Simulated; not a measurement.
# Ga2SiMn2Ho3, r2SCAN: a self-consistent calculation at fixed positions

Program: an electronic-structure code (development build), plane waves with its own PAW datasets. The cell is a crystal's, with a point defect. It was generated, and needn't be a real material.

## Input

Lengths are in Å, energies in eV and positions fractional. Keys for the starting density, mixing and convergence are left out.

```yaml
crystal:
  lattice:
    - [3.32652, 5.51233, 0.048092]
    - [-3.802941, 5.787392, -0.0334]
    - [0.049747, 0.005178, 4.193629]
  atoms:
    - { symbol: Ga, position: [0.354664, 0.30525, 0.002974] }
    - { symbol: Ga, position: [0.673022, 0.660763, 0.026789] }
    - { symbol: Si, position: [0.979294, 0.988964, 0.474791] }
    - { symbol: Mn, position: [0.766517, 0.01241, 0.012222] }
    - { symbol: Mn, position: [0.986271, 0.248201, 0.9971] }
    - { symbol: Ho, position: [0.608875, 0.419554, 0.52159] }
    - { symbol: Ho, position: [0.43708, 0.977311, 0.511399] }
    - { symbol: Ho, position: [0.996654, 0.559164, 0.469649] }
kpoints:
  mp_grid: { grid: [3, 3, 4], shift: [0.5, 0.5, 0.5] }
magnetization:
  spin_polarized: false
scf:
  occupations: { method: gaussian, width: 0.0446 }
  lower_state_search: standard
hamiltonian:
  pseudopotentials: { kind: paw }
  xc: r2scan
basis:
  ecutwfc: 500
```

## Result

- Free energy: -50009.5092 eV per cell, -6251.1887 eV per atom (its zero depends on the PAW datasets)
- Energy extrapolated to zero smearing: -50009.4711 eV per cell
- Valence electrons: 123
- k-points at the start of the run: 18
- Spin: not polarised

Electrons near each atom are the smooth valence density's integral over a sphere (radii in Å: Ga 1.40, Si 1.40, Mn 1.40, Ho 1.40). The spheres may overlap, only waves up to 11 Å⁻¹ are summed, and the values aren't ionic charges.

| Atom | Electrons |
|---|---|
| Ga 1 | 12.23 |
| Ga 2 | 12.32 |
| Si 3 | 3.34 |
| Mn 4 | 14.51 |
| Mn 5 | 14.38 |
| Ho 6 | 19.02 |
| Ho 7 | 18.92 |
| Ho 8 | 19.01 |

Long-wave Fourier components of the smooth valence density, as its integral over the cell times exp(-iG·r), in electrons:

| h k l | d, Å | Re | Im |
|---|---|---|---|
| 0 1 0 | 6.245 | -8.66 | -15.3 |
| 1 0 0 | 5.806 | -7.54 | 21.0 |
| 1 1 0 | 5.636 | -20.3 | -6.12 |
| 0 0 1 | 4.193 | -4.74 | -2.83 |
| 1 -1 0 | 3.555 | -2.44 | -4.39 |
| 0 1 -1 | 3.511 | 9.85 | -15.4 |
| 0 1 1 | 3.452 | 16.2 | -11.8 |
| 1 2 0 | 3.439 | -1.73 | -11.1 |
| 1 0 1 | 3.434 | 12.2 | 4.17 |
| 1 1 1 | 3.370 | 5.15 | 8.81 |
| 1 0 -1 | 3.365 | 9.25 | 13.2 |
| 1 1 -1 | 3.358 | 1.81 | 0.43 |
| 2 1 0 | 3.217 | -2.39 | 18.2 |
| 0 2 0 | 3.123 | 20.6 | 2.18 |

This state isn't known to be the ground state.
